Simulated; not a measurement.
# C4La2Si4, PBE: a self-consistent calculation at fixed positions

Program: an electronic-structure code (development build), plane waves with its own PAW datasets. The cell is a known structure type with other elements put in, at an estimated volume. It was generated, and needn't be a real material.

## Input

Lengths are in Å, energies in eV and positions fractional. Keys for the starting density, mixing and convergence are left out.

```yaml
crystal:
  lattice:
    - [4.215825, 0.0, 0.0]
    - [0.0, 4.215825, 0.0]
    - [0.0, 0.0, 8.740627]
  atoms:
    - { symbol: C, position: [0.173, 0.5, 0.25] }
    - { symbol: C, position: [0.5, 0.827, 0.75] }
    - { symbol: C, position: [0.827, 0.5, 0.25] }
    - { symbol: C, position: [0.5, 0.173, 0.75] }
    - { symbol: La, position: [0.0, 0.0, 0.0] }
    - { symbol: La, position: [0.0, 0.0, 0.5] }
    - { symbol: Si, position: [0.5, 0.226, 0.25] }
    - { symbol: Si, position: [0.226, 0.5, 0.75] }
    - { symbol: Si, position: [0.5, 0.774, 0.25] }
    - { symbol: Si, position: [0.774, 0.5, 0.75] }
kpoints:
  mp_grid: { grid: [4, 4, 2], shift: [0.0, 0.0, 0.5] }
magnetization:
  spin_polarized: false
scf:
  occupations: { method: fermi_dirac }
  lower_state_search: "off"
hamiltonian:
  pseudopotentials: { kind: paw }
  xc: pbe
basis:
  ecutwfc: 420
```

## Result

- Free energy: -16042.7045 eV per cell, -1604.2704 eV per atom (its zero depends on the PAW datasets)
- Energy extrapolated to zero smearing: -16042.6626 eV per cell
- Valence electrons: 54
- k-points at the start of the run: 6
- Spin: not polarised

Electrons near each atom are the smooth valence density's integral over a sphere (radii in Å: C 1.06, La 1.40, Si 1.40). The spheres may overlap, only waves up to 11 Å⁻¹ are summed, and the values aren't ionic charges.

| Atom | Electrons |
|---|---|
| C 1 | 4.31 |
| C 2 | 4.31 |
| C 3 | 4.31 |
| C 4 | 4.31 |
| La 5 | 8.24 |
| La 6 | 8.24 |
| Si 7 | 4.86 |
| Si 8 | 4.86 |
| Si 9 | 4.86 |
| Si 10 | 4.86 |

Long-wave Fourier components of the smooth valence density, as its integral over the cell times exp(-iG·r), in electrons:

| h k l | d, Å | Re | Im |
|---|---|---|---|
| 0 0 2 | 4.370 | -8.47 | 0.00 |
| 0 1 0 | 4.216 | 5.74 | 0.00 |
| 1 0 0 | 4.216 | 5.74 | 0.00 |
| 0 1 1 | 3.797 | 0.00 | 4.01 |
| 0 1 -1 | 3.797 | 0.00 | -4.01 |
| 1 0 1 | 3.797 | 0.00 | -4.01 |
| 1 0 -1 | 3.797 | 0.00 | 4.01 |
| 0 1 2 | 3.034 | 12.6 | 0.00 |
| 0 1 -2 | 3.034 | 12.6 | 0.00 |
| 1 0 2 | 3.034 | 12.6 | 0.00 |
| 1 0 -2 | 3.034 | 12.6 | 0.00 |
| 1 1 0 | 2.981 | 2.71 | 0.00 |
| 1 -1 0 | 2.981 | 2.71 | 0.00 |
| 1 1 2 | 2.463 | 9.19 | 0.00 |

This state isn't known to be the ground state.
